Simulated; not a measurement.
# Fe4Se8, r2SCAN: a self-consistent calculation at fixed positions

Program: an electronic-structure code (development build), plane waves with its own PAW datasets. The cell is a known structure type with other elements put in, at an estimated volume. It was generated, and needn't be a real material.

## Input

Lengths are in Å, energies in eV and positions fractional. Keys for the starting density, mixing and convergence are left out.

```yaml
crystal:
  lattice:
    - [5.817527, 0.0, 0.0]
    - [0.0, 5.817527, 0.0]
    - [0.0, 0.0, 5.817527]
  atoms:
    - { symbol: Fe, position: [0.0, 0.0, 0.0] }
    - { symbol: Fe, position: [0.5, 0.0, 0.5] }
    - { symbol: Fe, position: [0.5, 0.5, 0.0] }
    - { symbol: Fe, position: [0.0, 0.5, 0.5] }
    - { symbol: Se, position: [0.38482, 0.38482, 0.38482] }
    - { symbol: Se, position: [0.11518, 0.61518, 0.88482] }
    - { symbol: Se, position: [0.88482, 0.11518, 0.61518] }
    - { symbol: Se, position: [0.61518, 0.88482, 0.11518] }
    - { symbol: Se, position: [0.61518, 0.61518, 0.61518] }
    - { symbol: Se, position: [0.88482, 0.38482, 0.11518] }
    - { symbol: Se, position: [0.11518, 0.88482, 0.38482] }
    - { symbol: Se, position: [0.38482, 0.11518, 0.88482] }
kpoints:
  mp_grid: { grid: [3, 3, 3], shift: [0.0, 0.0, 0.0] }
magnetization:
  spin_polarized: false
scf:
  occupations: { method: fermi_dirac }
  lower_state_search: "off"
hamiltonian:
  pseudopotentials: { kind: paw }
  xc: r2scan
basis:
  ecutwfc: 500
```

## Result

- Free energy: -61771.4282 eV per cell, -5147.6190 eV per atom (its zero depends on the PAW datasets)
- Energy extrapolated to zero smearing: -61771.4267 eV per cell
- Valence electrons: 192
- k-points at the start of the run: 4
- Spin: not polarised

Electrons near each atom are the smooth valence density's integral over a sphere (radii in Å: Fe 1.40, Se 1.40). The spheres may overlap, only waves up to 11 Å⁻¹ are summed, and the values aren't ionic charges.

| Atom | Electrons |
|---|---|
| Fe 1 | 15.96 |
| Fe 2 | 15.96 |
| Fe 3 | 15.96 |
| Fe 4 | 15.96 |
| Se 5 | 15.26 |
| Se 6 | 15.26 |
| Se 7 | 15.26 |
| Se 8 | 15.26 |
| Se 9 | 15.26 |
| Se 10 | 15.26 |
| Se 11 | 15.26 |
| Se 12 | 15.26 |

Long-wave Fourier components of the smooth valence density, as its integral over the cell times exp(-iG·r), in electrons:

| h k l | d, Å | Re | Im |
|---|---|---|---|
| 1 1 1 | 3.359 | 9.86 | 0.00 |
| 1 1 -1 | 3.359 | 9.86 | 0.00 |
| 1 -1 1 | 3.359 | 9.86 | 0.00 |
| 1 -1 -1 | 3.359 | 9.86 | 0.00 |
| 0 0 2 | 2.909 | 55.6 | 0.00 |
| 0 2 0 | 2.909 | 55.6 | 0.00 |
| 2 0 0 | 2.909 | 55.6 | 0.00 |
| 0 2 1 | 2.602 | 51.6 | 0.00 |
| 0 2 -1 | 2.602 | -51.6 | 0.00 |
| 1 0 2 | 2.602 | 51.6 | 0.00 |
| 1 0 -2 | 2.602 | -51.6 | 0.00 |
| 2 1 0 | 2.602 | 51.6 | 0.00 |
| 2 -1 0 | 2.602 | -51.6 | 0.00 |
| 1 1 2 | 2.375 | -36.1 | 0.00 |

This state isn't known to be the ground state.
